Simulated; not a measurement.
# Cu4Pb2O4, PBE +U: a self-consistent calculation at fixed positions

Program: an electronic-structure code (development build), plane waves with its own PAW datasets. The cell matches entry 1535315 of the Crystallography Open Database, at 1.031 times its volume per atom.

## Input

Lengths are in Å, energies in eV and positions fractional. Keys for the starting density, mixing and convergence are left out.

```yaml
crystal:
  lattice:
    - [4.1538378, 4.1876343, 0.0]
    - [4.1538378, -4.1876343, 0.0]
    - [4.11509053, 0.0, -4.47182804]
  atoms:
    - { symbol: Cu, position: [0.0, 0.0, 0.0] }
    - { symbol: Cu, position: [0.0, 0.0, 0.5] }
    - { symbol: Pb, position: [0.3725, 0.6275, 0.75] }
    - { symbol: Pb, position: [0.6275, 0.3725, 0.25] }
    - { symbol: O, position: [0.3541, 0.9875, 0.7899] }
    - { symbol: O, position: [0.0125, 0.6459, 0.7101] }
    - { symbol: O, position: [0.6459, 0.0125, 0.2101] }
    - { symbol: O, position: [0.9875, 0.3541, 0.2899] }
    - { symbol: Cu, position: [0.5, 0.0, 0.0] }
    - { symbol: Cu, position: [0.0, 0.5, 0.5] }
kpoints:
  mp_grid: { grid: [4, 4, 4], shift: [0.5, 0.5, 0.5] }
magnetization:
  spin_polarized: true
scf:
  occupations: { method: fermi_dirac }
hamiltonian:
  pseudopotentials: { kind: paw }
  xc: pbe
  hubbard:
    projectors: all-electron-ortho-atomic
    sites: [{ species: Cu, l: d, u: 5.41, j: 0.73 }]
basis:
  ecutwfc: 420
```

## Result

- Free energy: -52577.6798 eV per cell, -5257.7680 eV per atom (its zero depends on the PAW datasets)
- Energy extrapolated to zero smearing: -52577.6797 eV per cell
- Valence electrons: 128
- k-points at the start of the run: 20
- Spin: collinear, with every site's spin moment under 0.01 μB

Electrons near each atom are the smooth valence density's integral over a sphere (radii in Å: Cu 1.40, Pb 1.40, O 0.95). The spheres may overlap, only waves up to 11 Å⁻¹ are summed, and the values aren't ionic charges.

| Atom | Electrons |
|---|---|
| Cu 1 | 18.86 |
| Cu 2 | 18.86 |
| Pb 3 | 11.92 |
| Pb 4 | 11.92 |
| O 5 | 5.66 |
| O 6 | 5.66 |
| O 7 | 5.66 |
| O 8 | 5.66 |
| Cu 9 | 18.90 |
| Cu 10 | 18.90 |

Long-wave Fourier components of the smooth valence density, as the integral over the cell of the density times exp(-iG·r), in electrons:

| h k l | d, Å | Re | Im |
|---|---|---|---|
| 0 1 0 | 4.938 | 23.4 | 0.00 |
| 1 0 0 | 4.938 | 23.4 | 0.00 |
| 0 1 1 | 4.910 | 13.9 | 0.00 |
| 1 0 1 | 4.910 | -13.9 | 0.00 |
| 1 -1 0 | 4.188 | -14.4 | 0.00 |
| 1 -1 1 | 3.057 | -2.20 | 0.00 |
| 1 -1 -1 | 3.057 | 2.20 | 0.00 |
| 1 1 0 | 3.057 | 5.42 | 0.00 |
| 1 1 2 | 3.030 | 0.59 | 0.00 |
| 0 2 1 | 2.949 | 24.3 | 0.00 |
| 2 0 1 | 2.949 | -24.3 | 0.00 |
| 0 1 -1 | 2.667 | 47.0 | 0.00 |
| 1 0 -1 | 2.667 | -47.0 | 0.00 |
| 0 1 2 | 2.654 | 36.6 | 0.00 |

This state isn't known to be the ground state.
